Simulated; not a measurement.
# V2Cl2O2, a composed functional: a self-consistent calculation at fixed positions

Program: an electronic-structure code (development build), plane waves with its own PAW datasets. The cell is strained, with displaced atoms. It was generated, and needn't be a real material.

## Input

Lengths are in Å, energies in eV and positions fractional. Keys for the starting density, mixing and convergence are left out.

```yaml
crystal:
  lattice:
    - [3.867932, -0.001206, -0.000596]
    - [-0.001053, 3.377306, -0.000342]
    - [-0.001246, -0.000821, 8.095665]
  atoms:
    - { symbol: V, position: [0.038972, 0.486102, 0.131922], spin: 2.0 }
    - { symbol: V, position: [0.499583, 0.008093, 0.882296], spin: 2.0 }
    - { symbol: Cl, position: [0.981984, 0.027967, 0.311403] }
    - { symbol: Cl, position: [0.524747, 0.551596, 0.671042] }
    - { symbol: O, position: [0.96085, 0.987462, 0.965535] }
    - { symbol: O, position: [0.469479, 0.521225, 0.060181] }
kpoints:
  mp_grid: { grid: [3, 3, 1], shift: [0, 0, 0] }
magnetization:
  spin_polarized: true
scf:
  occupations: { method: fermi_dirac }
hamiltonian:
  pseudopotentials: { kind: paw }
  xc:
    exchange: pbe
    correlation: pbe
    exx: { coeff: 0.156, omega: 0.144 }
basis:
  ecutwfc: 420
```

## Result

- Free energy: -9123.7613 eV per cell, -1520.6269 eV per atom (its zero depends on the PAW datasets)
- Energy extrapolated to zero smearing: -9123.7601 eV per cell
- Valence electrons: 52
- k-points at the start of the run: 5
- Spin: collinear
- Total spin moment of the cell: about 4.0 μB

Electrons near each atom are the smooth valence density's integral over a sphere (radii in Å: V 1.40, Cl 1.28, O 0.95). The spheres may overlap, only waves up to 11 Å⁻¹ are summed, and the values aren't ionic charges. The spin moments are the program's own, from other spheres that don't overlap.

| Atom | Electrons | Spin moment, μB |
|---|---|---|
| V 1 | 12.84 | 1.34 |
| V 2 | 12.21 | 1.53 |
| Cl 3 | 6.40 | 0.00 |
| Cl 4 | 6.27 | -0.01 |
| O 5 | 5.72 | -0.02 |
| O 6 | 5.76 | -0.01 |

Long-wave Fourier components of the smooth valence density, as its integral over the cell times exp(-iG·r), in electrons:

| h k l | d, Å | Re | Im |
|---|---|---|---|
| 0 0 1 | 8.096 | 22.5 | -1.95 |
| 0 0 2 | 4.048 | 2.44 | -2.12 |
| 1 0 0 | 3.868 | -0.26 | -0.84 |
| 1 0 -1 | 3.490 | 2.22 | 15.7 |
| 1 0 1 | 3.490 | -2.53 | -19.0 |
| 0 1 0 | 3.377 | 0.18 | 0.39 |
| 0 1 -1 | 3.117 | 2.85 | -8.17 |
| 0 1 1 | 3.117 | -0.72 | 7.76 |
| 1 0 -2 | 2.797 | 1.54 | 6.04 |
| 1 0 2 | 2.796 | -3.97 | -6.11 |
| 0 0 3 | 2.699 | 0.02 | 1.15 |
| 0 1 -2 | 2.594 | 0.51 | -22.6 |
| 0 1 2 | 2.593 | 2.60 | 23.6 |
| 1 -1 0 | 2.545 | -1.29 | 5.24 |

This state isn't known to be the ground state.
